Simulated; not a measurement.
# KO2Y, r2SCAN: a self-consistent calculation at fixed positions

Program: an electronic-structure code (development build), plane waves with its own PAW datasets. The cell is a known structure type with other elements put in, at an estimated volume. It was generated, and needn't be a real material.

## Input

Lengths are in Å, energies in eV and positions fractional. Keys for the starting density, mixing and convergence are left out.

```yaml
crystal:
  lattice:
    - [3.416963, 0.0, 0.0]
    - [-1.708481, 2.959179, 0.0]
    - [0.0, -1.972783, 6.169789]
  atoms:
    - { symbol: K, position: [0.0, 0.0, 0.0] }
    - { symbol: O, position: [0.24, 0.48, 0.72] }
    - { symbol: O, position: [0.76, 0.52, 0.28] }
    - { symbol: "Y", position: [0.5, 0.0, 0.5] }
kpoints:
  mp_grid: { grid: [6, 6, 3], shift: [0.0, 0.5, 0.0] }
magnetization:
  spin_polarized: false
scf:
  occupations: { method: gaussian, width: 0.2256 }
  lower_state_search: "off"
hamiltonian:
  pseudopotentials: { kind: paw }
  xc: r2scan
basis:
  ecutwfc: 500
```

## Result

- Free energy: -6545.7092 eV per cell, -1636.4273 eV per atom (its zero depends on the PAW datasets)
- Energy extrapolated to zero smearing: -6545.7092 eV per cell
- Valence electrons: 32
- k-points at the start of the run: 33
- Spin: not polarised

Electrons near each atom are the smooth valence density's integral over a sphere (radii in Å: K 1.40, O 0.95, Y 1.40). The spheres may overlap, only waves up to 11 Å⁻¹ are summed, and the values aren't ionic charges.

| Atom | Electrons |
|---|---|
| K 1 | 7.97 |
| O 2 | 5.67 |
| O 3 | 5.67 |
| Y 4 | 8.87 |

Long-wave Fourier components of the smooth valence density, as the integral over the cell of the density times exp(-iG·r), in electrons:

| h k l | d, Å | Re | Im |
|---|---|---|---|
| 0 0 1 | 6.170 | -3.35 | 0.00 |
| 0 0 2 | 3.085 | 1.89 | 0.00 |
| 0 1 -1 | 2.922 | 0.46 | 0.00 |
| 1 -1 0 | 2.922 | 0.46 | 0.00 |
| 1 0 0 | 2.922 | 0.46 | 0.00 |
| 0 1 0 | 2.819 | 0.93 | 0.00 |
| 1 -1 1 | 2.819 | 0.93 | 0.00 |
| 1 0 -1 | 2.819 | 0.93 | 0.00 |
| 0 1 -2 | 2.493 | 16.1 | 0.00 |
| 1 0 1 | 2.493 | 16.1 | 0.00 |
| 1 -1 -1 | 2.493 | 16.1 | 0.00 |
| 0 1 1 | 2.311 | 2.31 | 0.00 |
| 1 -1 2 | 2.311 | 2.31 | 0.00 |
| 1 0 -2 | 2.311 | 2.31 | 0.00 |

This state isn't known to be the ground state.
